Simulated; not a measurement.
# AgFeO2, PBE +U: a self-consistent calculation at fixed positions

Program: an electronic-structure code (development build), plane waves with its own PAW datasets. The cell is a crystal's, with a point defect. It was generated, and needn't be a real material.

## Input

Lengths are in Å, energies in eV and positions fractional. Keys for the starting density, mixing and convergence are left out.

```yaml
crystal:
  lattice:
    - [3.096329, 0.028721, 0.031537]
    - [-1.523291, 2.666624, 0.022366]
    - [-1.475571, 0.969081, 6.09319]
  atoms:
    - { symbol: Ag, position: [0.987726, 0.003955, 0.9943] }
    - { symbol: Fe, position: [0.097668, 0.854983, 0.349721] }
    - { symbol: O, position: [0.885301, 0.087576, 0.662816] }
    - { symbol: O, position: [0.488782, 0.528177, 0.492146] }
kpoints:
  mp_grid: { grid: [7, 7, 3], shift: [0.0, 0.0, 0.5] }
magnetization:
  spin_polarized: true
scf:
  occupations: { method: fermi_dirac }
hamiltonian:
  pseudopotentials: { kind: paw }
  xc: pbe
  hubbard:
    projectors: all-electron-ortho-atomic
    sites: [{ species: Fe, l: d, u_eff: 4.28 }]
basis:
  ecutwfc: 420
```

## Result

- Free energy: -13196.2622 eV per cell, -3299.0656 eV per atom (its zero depends on the PAW datasets)
- Energy extrapolated to zero smearing: -13196.2290 eV per cell
- Valence electrons: 47
- k-points at the start of the run: 74
- Spin: collinear
- Total spin moment of the cell: about 2.8 μB

Electrons near each atom are the smooth valence density's integral over a sphere (radii in Å: Ag 1.40, Fe 1.40, O 0.95). The spheres may overlap, only waves up to 11 Å⁻¹ are summed, and the values aren't ionic charges. The spin moments are the program's own, from other spheres that don't overlap.

| Atom | Electrons | Spin moment, μB |
|---|---|---|
| Ag 1 | 18.31 | 0.04 |
| Fe 2 | 15.97 | 3.15 |
| O 3 | 5.39 | -0.78 |
| O 4 | 5.60 | -0.07 |

Eigenvalues of the Hubbard occupation matrices (spin up; spin down):

- Fe 2 3d: 0.97 0.97 0.98 1.00 1.00; 0.06 0.07 0.19 0.20 0.82

Long-wave Fourier components of the smooth valence density, as its integral over the cell times exp(-iG·r), in electrons:

| h k l | d, Å | Re | Im |
|---|---|---|---|
| 0 0 1 | 6.093 | 0.06 | -6.58 |
| 0 0 2 | 3.047 | 11.5 | 8.08 |
| 1 0 0 | 2.685 | 19.1 | -2.87 |
| 0 1 0 | 2.641 | 17.2 | 6.66 |
| 1 -1 -1 | 2.631 | 18.2 | 3.56 |
| 0 1 1 | 2.592 | 18.1 | -6.39 |
| 1 0 -1 | 2.569 | 15.6 | 7.04 |
| 1 -1 0 | 2.556 | 16.4 | -4.56 |
| 1 0 1 | 2.359 | 1.16 | -0.54 |
| 1 -1 -2 | 2.296 | 0.82 | 2.80 |
| 0 1 -1 | 2.283 | 0.74 | -2.60 |
| 0 1 2 | 2.192 | -5.44 | 1.90 |
| 1 -1 1 | 2.154 | -4.56 | 4.34 |
| 1 0 -2 | 2.140 | -4.31 | -3.90 |

This state isn't known to be the ground state.
